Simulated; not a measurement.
# Cr4S8Cd2, a composed functional: a self-consistent calculation at fixed positions

Program: an electronic-structure code (development build), plane waves with its own PAW datasets. The cell is strained, with displaced atoms. It was generated, and needn't be a real material.

## Input

Lengths are in Å, energies in eV and positions fractional. Keys for the starting density, mixing and convergence are left out.

```yaml
crystal:
  lattice:
    - [0.078801, 5.463269, 5.132352]
    - [5.33034, 0.088151, 5.123002]
    - [5.214921, 5.338501, 0.203569]
  atoms:
    - { symbol: Cr, position: [0.585927, 0.662775, 0.593157] }
    - { symbol: Cr, position: [0.117177, 0.63802, 0.606923] }
    - { symbol: Cr, position: [0.618096, 0.630308, 0.134551] }
    - { symbol: Cr, position: [0.622623, 0.085866, 0.64892] }
    - { symbol: S, position: [0.396144, 0.347697, 0.425371] }
    - { symbol: S, position: [0.45309, 0.857683, 0.854498] }
    - { symbol: S, position: [0.36258, 0.391947, 0.885778] }
    - { symbol: S, position: [0.847244, 0.443246, 0.853007] }
    - { symbol: S, position: [0.837864, 0.407692, 0.406392] }
    - { symbol: S, position: [0.879243, 0.875781, 0.869712] }
    - { symbol: S, position: [0.383131, 0.81695, 0.384788] }
    - { symbol: S, position: [0.852721, 0.88728, 0.402249] }
    - { symbol: Cd, position: [0.972584, 0.977428, 0.005564] }
    - { symbol: Cd, position: [0.260421, 0.226656, 0.273858] }
kpoints:
  mp_grid: { grid: [3, 3, 3], shift: [0.5, 0.5, 0.0] }
magnetization:
  spin_polarized: false
scf:
  occupations: { method: gaussian, width: 0.0169 }
  lower_state_search: "off"
hamiltonian:
  pseudopotentials: { kind: paw }
  xc: { exchange: { slater: 0.87, rpbe: 0.13 }, correlation: pbe }
basis:
  ecutwfc: 420
```

## Result

- Free energy: -36290.6674 eV per cell, -2592.1905 eV per atom (its zero depends on the PAW datasets)
- Energy extrapolated to zero smearing: -36290.6642 eV per cell
- Valence electrons: 144
- k-points at the start of the run: 14
- Spin: not polarised

Electrons near each atom are the smooth valence density's integral over a sphere (radii in Å: Cr 1.40, S 1.32, Cd 1.40). The spheres may overlap, only waves up to 11 Å⁻¹ are summed, and the values aren't ionic charges.

| Atom | Electrons |
|---|---|
| Cr 1 | 13.35 |
| Cr 2 | 13.25 |
| Cr 3 | 13.29 |
| Cr 4 | 13.61 |
| S 5 | 5.24 |
| S 6 | 5.51 |
| S 7 | 5.24 |
| S 8 | 5.18 |
| S 9 | 5.19 |
| S 10 | 5.57 |
| S 11 | 5.54 |
| S 12 | 5.34 |
| Cd 13 | 19.09 |
| Cd 14 | 18.92 |

Long-wave Fourier components of the smooth valence density, as its integral over the cell times exp(-iG·r), in electrons:

| h k l | d, Å | Re | Im |
|---|---|---|---|
| 1 1 1 | 6.151 | -2.62 | 3.17 |
| 1 0 0 | 6.020 | -6.63 | 4.45 |
| 0 1 0 | 6.011 | 4.72 | 11.0 |
| 0 0 1 | 5.830 | -7.07 | 0.65 |
| 1 0 1 | 5.353 | 1.53 | 6.75 |
| 0 1 1 | 5.230 | -0.81 | 1.84 |
| 1 1 0 | 5.020 | -4.75 | 4.15 |
| 1 -1 0 | 3.756 | 30.7 | 4.20 |
| 2 1 1 | 3.740 | 30.8 | 4.47 |
| 1 1 2 | 3.726 | 30.5 | 1.41 |
| 1 2 1 | 3.693 | 30.0 | 0.12 |
| 0 1 -1 | 3.589 | 28.8 | -2.18 |
| 1 0 -1 | 3.555 | 30.2 | 5.65 |
| 2 1 2 | 3.245 | 26.6 | -14.8 |

This state isn't known to be the ground state.
